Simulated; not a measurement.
# Sr2F8Cu2, r2SCAN: a self-consistent calculation at fixed positions

Program: an electronic-structure code (development build), plane waves with its own PAW datasets. The cell is a slab in vacuum. It was generated, and needn't be a real material.

## Input

Lengths are in Å, energies in eV and positions fractional. Keys for the starting density, mixing and convergence are left out.

```yaml
crystal:
  lattice:
    - [5.573706, 0.0, 0.0]
    - [-2.729721, 5.971636, 0.0]
    - [0.0, 0.0, 21.03959343]
  atoms:
    - { symbol: Sr, position: [0.97955, 0.922812, 0.58393009] }
    - { symbol: Sr, position: [0.351142, 0.696519, 0.46882696] }
    - { symbol: F, position: [0.129981, 0.931432, 0.46327523] }
    - { symbol: F, position: [0.499693, 0.174572, 0.5959998] }
    - { symbol: F, position: [0.777982, 0.818571, 0.40860595] }
    - { symbol: F, position: [0.674517, 0.996268, 0.53286314] }
    - { symbol: F, position: [0.879194, 0.406296, 0.4797201] }
    - { symbol: F, position: [0.178315, 0.616033, 0.57525662] }
    - { symbol: F, position: [0.671588, 0.595108, 0.54280439] }
    - { symbol: F, position: [0.365185, 0.351226, 0.41987749] }
    - { symbol: Cu, position: [0.993647, 0.072068, 0.4040002] }
    - { symbol: Cu, position: [0.696684, 0.265556, 0.5358489] }
kpoints:
  mp_grid: { grid: [4, 3, 1], shift: [0.5, 0.5, 0.0] }
magnetization:
  spin_polarized: false
scf:
  occupations: { method: gaussian, width: 0.2287 }
  lower_state_search: "off"
hamiltonian:
  pseudopotentials: { kind: paw }
  xc: r2scan
efield:
  axis: 3
  dipole_correction: true
  amplitude: -0.171
basis:
  ecutwfc: 500
```

## Result

- Free energy: -26855.0997 eV per cell, -2237.9250 eV per atom (its zero depends on the PAW datasets)
- Energy extrapolated to zero smearing: -26854.9871 eV per cell
- Valence electrons: 114
- k-points at the start of the run: 6
- Spin: not polarised

Electrons near each atom are the smooth valence density's integral over a sphere (radii in Å: Sr 1.40, F 0.96, Cu 1.40). The spheres may overlap, only waves up to 11 Å⁻¹ are summed, and the values aren't ionic charges.

| Atom | Electrons |
|---|---|
| Sr 1 | 8.03 |
| Sr 2 | 8.04 |
| F 3 | 6.76 |
| F 4 | 6.87 |
| F 5 | 6.89 |
| F 6 | 6.85 |
| F 7 | 6.90 |
| F 8 | 6.70 |
| F 9 | 6.71 |
| F 10 | 6.67 |
| Cu 11 | 19.49 |
| Cu 12 | 21.28 |

Long-wave Fourier components of the smooth valence density, as the integral over the cell of the density times exp(-iG·r), in electrons:

| h k l | d, Å | Re | Im |
|---|---|---|---|
| 0 0 1 | 21.040 | -103 | -2.72 |
| 0 0 2 | 10.520 | 74.5 | 3.31 |
| 0 0 3 | 7.013 | -37.1 | -0.60 |
| 0 1 0 | 5.972 | 16.2 | -11.7 |
| 0 1 1 | 5.745 | -12.4 | 4.14 |
| 0 1 -1 | 5.745 | -13.0 | 16.9 |
| 0 0 4 | 5.260 | 2.33 | -5.11 |
| 0 1 2 | 5.193 | 2.30 | 3.11 |
| 0 1 -2 | 5.193 | 4.63 | -17.9 |
| 1 0 0 | 5.069 | 10.1 | 18.5 |
| 1 -1 0 | 5.032 | 4.60 | -2.50 |
| 1 0 1 | 4.928 | -11.6 | -28.4 |
| 1 0 -1 | 4.928 | -3.69 | -7.48 |
| 1 -1 1 | 4.894 | 8.37 | -14.9 |

This state isn't known to be the ground state.
